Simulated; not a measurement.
# Cl6Se2Hg, r2SCAN: a self-consistent calculation at fixed positions

Program: an electronic-structure code (development build), plane waves with its own PAW datasets. The cell is a known structure type with other elements put in, then strained and with its atoms displaced. It was generated, and needn't be a real material.

## Input

Lengths are in Å, energies in eV and positions fractional. Keys for the starting density, mixing and convergence are left out.

```yaml
crystal:
  lattice:
    - [4.604914, -0.021268, -0.008518]
    - [-0.591293, 7.243235, 0.013082]
    - [-1.234923, -2.210978, 8.304223]
  atoms:
    - { symbol: Cl, position: [0.372401, 0.001251, 0.267216] }
    - { symbol: Cl, position: [0.594037, 0.9733, 0.70008] }
    - { symbol: Cl, position: [0.198513, 0.310634, 0.067225] }
    - { symbol: Cl, position: [0.772673, 0.718785, 0.966657] }
    - { symbol: Se, position: [0.161409, 0.262701, 0.268436] }
    - { symbol: Se, position: [0.81978, 0.72361, 0.707919] }
    - { symbol: Hg, position: [0.521548, 0.49563, 0.495738] }
    - { symbol: Cl, position: [0.172659, 0.359348, 0.663726] }
    - { symbol: Cl, position: [0.805413, 0.651802, 0.334852] }
kpoints:
  mp_grid: { grid: [4, 3, 2], shift: [0.0, 0.0, 0.5] }
magnetization:
  spin_polarized: false
scf:
  occupations: { method: fermi_dirac }
  lower_state_search: "off"
hamiltonian:
  pseudopotentials: { kind: paw }
  xc: r2scan
basis:
  ecutwfc: 500
```

## Result

- Free energy: -31287.0708 eV per cell, -3476.3412 eV per atom (its zero depends on the PAW datasets)
- Energy extrapolated to zero smearing: -31287.0701 eV per cell
- Valence electrons: 94
- k-points at the start of the run: 12
- Spin: not polarised

Electrons near each atom are the smooth valence density's integral over a sphere (radii in Å: Cl 1.28, Se 1.40, Hg 1.40). The spheres may overlap, only waves up to 11 Å⁻¹ are summed, and the values aren't ionic charges.

| Atom | Electrons |
|---|---|
| Cl 1 | 6.17 |
| Cl 2 | 6.18 |
| Cl 3 | 6.51 |
| Cl 4 | 6.11 |
| Se 5 | 15.56 |
| Se 6 | 15.09 |
| Hg 7 | 18.76 |
| Cl 8 | 6.17 |
| Cl 9 | 6.19 |

Long-wave Fourier components of the smooth valence density, as its integral over the cell times exp(-iG·r), in electrons:

| h k l | d, Å | Re | Im |
|---|---|---|---|
| 0 0 1 | 8.306 | -21.4 | -2.45 |
| 0 1 0 | 6.998 | -20.4 | 0.97 |
| 0 1 -1 | 6.191 | 40.2 | -0.50 |
| 0 1 1 | 4.782 | -7.14 | -1.73 |
| 1 0 0 | 4.522 | -4.54 | 2.57 |
| 1 0 -1 | 4.287 | 37.8 | -2.35 |
| 0 0 2 | 4.153 | -13.6 | -6.08 |
| 0 1 -2 | 4.057 | -17.5 | 2.28 |
| 1 -1 0 | 4.035 | 41.1 | -0.29 |
| 1 0 1 | 3.716 | -7.94 | -5.00 |
| 1 1 -1 | 3.678 | 2.80 | 2.09 |
| 1 -1 -1 | 3.634 | -14.1 | 5.13 |
| 1 -1 1 | 3.625 | -9.38 | 1.87 |
| 1 1 0 | 3.598 | -31.3 | -5.35 |

This state isn't known to be the ground state.
